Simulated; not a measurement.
# ErOs2Ge2HgClO6H3, a composed functional: a self-consistent calculation at fixed positions

Program: an electronic-structure code (development build), plane waves with its own PAW datasets. The cell is a stack of two films. It was generated, and needn't be a real material.

## Input

Lengths are in Å, energies in eV and positions fractional. Keys for the starting density, mixing and convergence are left out.

```yaml
crystal:
  lattice:
    - [5.572322, 0.018664, 0.002774]
    - [1.322807, 4.236887, 0.000501]
    - [0.00413, -0.000297, 8.193253]
  atoms:
    - { symbol: Er, position: [0.62035, 0.799829, 0.227266] }
    - { symbol: Os, position: [0.204047, 0.509294, 0.333044] }
    - { symbol: Os, position: [0.047531, 0.089084, 0.110446] }
    - { symbol: Ge, position: [0.989891, 0.111135, 0.387792] }
    - { symbol: Ge, position: [0.261416, 0.488449, 0.048968] }
    - { symbol: Hg, position: [0.98489, 0.017466, 0.582274] }
    - { symbol: Cl, position: [0.643688, 0.753807, 0.861978] }
    - { symbol: O, position: [0.852942, 0.984892, 0.805061] }
    - { symbol: O, position: [0.265838, 0.530238, 0.522191] }
    - { symbol: O, position: [0.695137, 0.588517, 0.646225] }
    - { symbol: H, position: [0.720142, 0.766058, 0.644373] }
    - { symbol: O, position: [0.394226, 0.544011, 0.887061] }
    - { symbol: O, position: [0.362107, 0.046963, 0.767806] }
    - { symbol: H, position: [0.522349, 0.079658, 0.720899] }
    - { symbol: O, position: [0.892797, 0.482166, 0.926979] }
    - { symbol: H, position: [0.042225, 0.4572, 0.864084] }
kpoints:
  mp_grid: { grid: [4, 4, 3], shift: [0.0, 0.5, 0.0] }
magnetization:
  spin_polarized: false
scf:
  occupations: { method: fermi_dirac }
  lower_state_search: "off"
hamiltonian:
  pseudopotentials: { kind: paw }
  xc: { exchange: slater, correlation: lyp }
basis:
  ecutwfc: 420
```

## Result

- Free energy: -59910.0273 eV per cell, -3744.3767 eV per atom (its zero depends on the PAW datasets)
- Energy extrapolated to zero smearing: -59909.6725 eV per cell
- Valence electrons: 148
- k-points at the start of the run: 24
- Spin: not polarised

Electrons near each atom are the smooth valence density's integral over a sphere (radii in Å: Er 1.40, Os 1.40, Ge 1.40, Hg 1.40, Cl 1.28, O 0.95, H 0.66). The spheres may overlap, only waves up to 11 Å⁻¹ are summed, and the values aren't ionic charges.

| Atom | Electrons |
|---|---|
| Er 1 | 19.97 |
| Os 2 | 16.01 |
| Os 3 | 14.88 |
| Ge 4 | 16.99 |
| Ge 5 | 14.63 |
| Hg 6 | 20.57 |
| Cl 7 | 7.28 |
| O 8 | 5.64 |
| O 9 | 5.89 |
| O 10 | 5.90 |
| H 11 | 1.51 |
| O 12 | 5.81 |
| O 13 | 5.71 |
| H 14 | 0.95 |
| O 15 | 5.98 |
| H 16 | 1.07 |

Long-wave Fourier components of the smooth valence density, as its integral over the cell times exp(-iG·r), in electrons:

| h k l | d, Å | Re | Im |
|---|---|---|---|
| 0 0 1 | 8.193 | 0.07 | -15.8 |
| 1 0 0 | 5.314 | 24.5 | -8.51 |
| 1 0 1 | 4.460 | -26.4 | -5.43 |
| 1 0 -1 | 4.456 | -6.36 | 0.04 |
| 0 1 0 | 4.232 | 7.15 | 9.33 |
| 0 0 2 | 4.097 | -4.91 | -3.62 |
| 1 1 0 | 3.939 | 8.52 | -4.03 |
| 0 1 -1 | 3.760 | -17.7 | 0.05 |
| 0 1 1 | 3.760 | -11.3 | 7.32 |
| 1 1 1 | 3.551 | -17.1 | 7.34 |
| 1 1 -1 | 3.549 | -15.3 | -9.28 |
| 1 0 2 | 3.246 | 24.6 | -21.2 |
| 1 0 -2 | 3.243 | 19.3 | -13.5 |
| 0 1 -2 | 2.944 | -15.2 | -2.22 |

This state isn't known to be the ground state.
